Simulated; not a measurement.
# La3Mg3Au3, a composed functional: a self-consistent calculation at fixed positions

Program: an electronic-structure code (development build), plane waves with its own PAW datasets. The cell is strained, with displaced atoms. It was generated, and needn't be a real material.

## Input

Lengths are in Å, energies in eV and positions fractional. Keys for the starting density, mixing and convergence are left out.

```yaml
crystal:
  lattice:
    - [8.005068, 0.02455, -0.061179]
    - [-3.981274, 6.940073, -0.03562]
    - [-0.033382, -0.041716, 4.294684]
  atoms:
    - { symbol: La, position: [0.597362, 0.00041, 0.994464] }
    - { symbol: La, position: [0.411076, 0.415156, 0.985783] }
    - { symbol: La, position: [0.001471, 0.5772, 0.994988] }
    - { symbol: Mg, position: [0.23943, 0.995249, 0.476661] }
    - { symbol: Mg, position: [0.750527, 0.758599, 0.496018] }
    - { symbol: Mg, position: [0.014574, 0.252766, 0.502165] }
    - { symbol: Au, position: [0.334239, 0.668652, 0.508414] }
    - { symbol: Au, position: [0.664746, 0.3259, 0.518196] }
    - { symbol: Au, position: [0.003431, 0.992409, 0.026365] }
kpoints:
  mp_grid: { grid: [3, 3, 4], shift: [0.0, 0.5, 0.5] }
magnetization:
  spin_polarized: false
scf:
  occupations: { method: fermi_dirac }
  lower_state_search: "off"
hamiltonian:
  pseudopotentials: { kind: paw }
  xc: { exchange: r2scan, correlation: pbesol }
basis:
  ecutwfc: 500
```

## Result

- Free energy: -64147.2851 eV per cell, -7127.4761 eV per atom (its zero depends on the PAW datasets)
- Energy extrapolated to zero smearing: -64147.1646 eV per cell
- Valence electrons: 120
- k-points at the start of the run: 18
- Spin: not polarised

Electrons near each atom are the smooth valence density's integral over a sphere (radii in Å: La 1.40, Mg 1.40, Au 1.40). The spheres may overlap, only waves up to 11 Å⁻¹ are summed, and the values aren't ionic charges.

| Atom | Electrons |
|---|---|
| La 1 | 8.15 |
| La 2 | 8.14 |
| La 3 | 8.15 |
| Mg 4 | 8.90 |
| Mg 5 | 8.88 |
| Mg 6 | 8.89 |
| Au 7 | 17.91 |
| Au 8 | 17.89 |
| Au 9 | 17.89 |

Long-wave Fourier components of the smooth valence density, as its integral over the cell times exp(-iG·r), in electrons:

| h k l | d, Å | Re | Im |
|---|---|---|---|
| 1 0 0 | 6.955 | 3.64 | -0.95 |
| 0 1 0 | 6.951 | 3.81 | 0.41 |
| 1 -1 0 | 6.919 | 3.28 | 0.74 |
| 0 0 1 | 4.294 | -20.5 | -0.26 |
| 1 1 0 | 4.021 | 27.9 | -3.04 |
| 2 -1 0 | 4.002 | 28.0 | 1.99 |
| 1 -2 0 | 4.000 | 29.4 | -7.03 |
| 1 0 -1 | 3.692 | 17.3 | 4.45 |
| 0 1 -1 | 3.685 | 13.3 | 5.27 |
| 1 -1 -1 | 3.654 | 16.1 | 2.62 |
| 1 -1 1 | 3.642 | 14.6 | -4.46 |
| 0 1 1 | 3.622 | 15.9 | -4.47 |
| 1 0 1 | 3.617 | 14.0 | -3.16 |
| 2 0 0 | 3.477 | 1.58 | -3.30 |

This state isn't known to be the ground state.
